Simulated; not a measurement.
# GdPd2Al3, a composed functional: a self-consistent calculation at fixed positions

Program: an electronic-structure code (development build), plane waves with its own PAW datasets. The cell is strained, with displaced atoms. It was generated, and needn't be a real material.

## Input

Lengths are in Å, energies in eV and positions fractional. Keys for the starting density, mixing and convergence are left out.

```yaml
crystal:
  lattice:
    - [5.613348, -0.00677, 0.024671]
    - [-2.812537, 4.726586, -0.024511]
    - [0.019189, -0.010935, 4.292376]
  atoms:
    - { symbol: Gd, position: [0.033265, 0.027094, 0.98817] }
    - { symbol: Pd, position: [0.342235, 0.68651, 0.009068] }
    - { symbol: Pd, position: [0.642009, 0.320758, 0.999094] }
    - { symbol: Al, position: [0.485528, 0.977338, 0.55202] }
    - { symbol: Al, position: [0.490067, 0.506102, 0.479767] }
    - { symbol: Al, position: [0.993334, 0.505514, 0.453288] }
kpoints:
  mp_grid: { grid: [4, 4, 4], shift: [0.0, 0.0, 0.0] }
magnetization:
  spin_polarized: false
scf:
  occupations: { method: fermi_dirac, width: 0.0177 }
  lower_state_search: "off"
hamiltonian:
  pseudopotentials: { kind: paw }
  xc: { exchange: rpw86, correlation: vwn5 }
basis:
  ecutwfc: 420
```

## Result

- Free energy: -25292.3634 eV per cell, -4215.3939 eV per atom (its zero depends on the PAW datasets)
- Energy extrapolated to zero smearing: -25292.3586 eV per cell
- Valence electrons: 63
- k-points at the start of the run: 36
- Spin: not polarised

Electrons near each atom are the smooth valence density's integral over a sphere (radii in Å: Gd 1.40, Pd 1.40, Al 1.40). The spheres may overlap, only waves up to 11 Å⁻¹ are summed, and the values aren't ionic charges.

| Atom | Electrons |
|---|---|
| Gd 1 | 15.84 |
| Pd 2 | 17.51 |
| Pd 3 | 17.44 |
| Al 4 | 2.36 |
| Al 5 | 2.22 |
| Al 6 | 2.19 |

Long-wave Fourier components of the smooth valence density, as its integral over the cell times exp(-iG·r), in electrons:

| h k l | d, Å | Re | Im |
|---|---|---|---|
| 1 -1 0 | 4.831 | -2.49 | -1.52 |
| 1 0 0 | 4.820 | -5.57 | -4.03 |
| 0 1 0 | 4.723 | -0.08 | -1.75 |
| 0 0 1 | 4.292 | 38.3 | 0.12 |
| 1 -1 1 | 3.225 | 0.22 | -0.34 |
| 1 0 1 | 3.214 | -3.35 | -2.13 |
| 1 0 -1 | 3.198 | -2.46 | -3.69 |
| 1 -1 -1 | 3.192 | -1.13 | -2.46 |
| 0 1 -1 | 3.185 | 0.74 | -3.41 |
| 0 1 1 | 3.168 | 2.36 | -0.23 |
| 2 -1 0 | 2.807 | 31.1 | 0.13 |
| 1 -2 0 | 2.749 | 30.8 | 3.41 |
| 1 1 0 | 2.743 | 29.9 | -3.13 |
| 2 -2 0 | 2.415 | -0.77 | -2.02 |

A later search on this cell and these settings reached a state 14 meV per atom lower, so the state above isn't the ground state.
